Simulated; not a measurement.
# F12Bi2Ag, r2SCAN: a self-consistent calculation at fixed positions

Program: an electronic-structure code (development build), plane waves with its own PAW datasets. The cell is strained, with displaced atoms. It was generated, and needn't be a real material.

## Input

Lengths are in Å, energies in eV and positions fractional. Keys for the starting density, mixing and convergence are left out.

```yaml
crystal:
  lattice:
    - [5.20108, -0.002251, -0.003109]
    - [2.340925, 5.04043, 0.002205]
    - [0.160156, 2.290213, 8.586434]
  atoms:
    - { symbol: F, position: [0.311509, 0.233055, 0.223104] }
    - { symbol: F, position: [0.682515, 0.749204, 0.77937] }
    - { symbol: F, position: [0.137352, 0.784884, 0.296318] }
    - { symbol: F, position: [0.870941, 0.211736, 0.711533] }
    - { symbol: F, position: [0.670457, 0.780561, 0.126816] }
    - { symbol: F, position: [0.304545, 0.213785, 0.880287] }
    - { symbol: F, position: [0.769004, 0.23468, 0.368881] }
    - { symbol: F, position: [0.25, 0.764067, 0.627513] }
    - { symbol: Bi, position: [0.711588, 0.99596, 0.23761] }
    - { symbol: Bi, position: [0.291724, 0.969692, 0.774551] }
    - { symbol: F, position: [0.681158, 0.765726, 0.428208] }
    - { symbol: F, position: [0.314525, 0.217623, 0.576037] }
    - { symbol: F, position: [0.788618, 0.257176, 0.041953] }
    - { symbol: F, position: [0.183832, 0.75236, 0.963222] }
    - { symbol: Ag, position: [0.488171, 0.504208, 0.503282] }
kpoints:
  mp_grid: { grid: [4, 4, 2], shift: [0.0, 0.5, 0.5] }
magnetization:
  spin_polarized: false
scf:
  occupations: { method: fermi_dirac }
  lower_state_search: "off"
hamiltonian:
  pseudopotentials: { kind: paw }
  xc: r2scan
basis:
  ecutwfc: 500
```

## Result

- Free energy: -42133.9840 eV per cell, -2808.9323 eV per atom (its zero depends on the PAW datasets)
- Energy extrapolated to zero smearing: -42133.9138 eV per cell
- Valence electrons: 133
- k-points at the start of the run: 16
- Spin: not polarised

Electrons near each atom are the smooth valence density's integral over a sphere (radii in Å: F 0.96, Bi 1.40, Ag 1.40). The spheres may overlap, only waves up to 11 Å⁻¹ are summed, and the values aren't ionic charges.

| Atom | Electrons |
|---|---|
| F 1 | 6.73 |
| F 2 | 6.76 |
| F 3 | 6.72 |
| F 4 | 6.72 |
| F 5 | 6.82 |
| F 6 | 6.78 |
| F 7 | 6.70 |
| F 8 | 6.77 |
| Bi 9 | 13.64 |
| Bi 10 | 13.62 |
| F 11 | 6.81 |
| F 12 | 6.77 |
| F 13 | 6.63 |
| F 14 | 6.66 |
| Ag 15 | 17.94 |

Long-wave Fourier components of the smooth valence density, as its integral over the cell times exp(-iG·r), in electrons:

| h k l | d, Å | Re | Im |
|---|---|---|---|
| 0 0 1 | 8.585 | -14.2 | -0.07 |
| 0 1 0 | 4.870 | 15.1 | 2.84 |
| 0 1 1 | 4.802 | 16.3 | -1.34 |
| 1 0 0 | 4.696 | -22.7 | -1.59 |
| 1 1 0 | 4.474 | 11.1 | -2.68 |
| 1 0 -1 | 4.297 | -8.50 | 0.72 |
| 0 0 2 | 4.292 | -9.09 | 1.00 |
| 1 1 1 | 4.229 | 10.3 | 1.24 |
| 1 0 1 | 3.963 | 38.3 | 0.66 |
| 0 1 -1 | 3.832 | 15.2 | -0.04 |
| 1 1 -1 | 3.750 | -38.4 | -2.44 |
| 0 1 2 | 3.734 | -36.2 | 0.68 |
| 1 1 2 | 3.352 | 19.9 | 1.59 |
| 1 0 -2 | 3.331 | -11.4 | -3.78 |

This state isn't known to be the ground state.
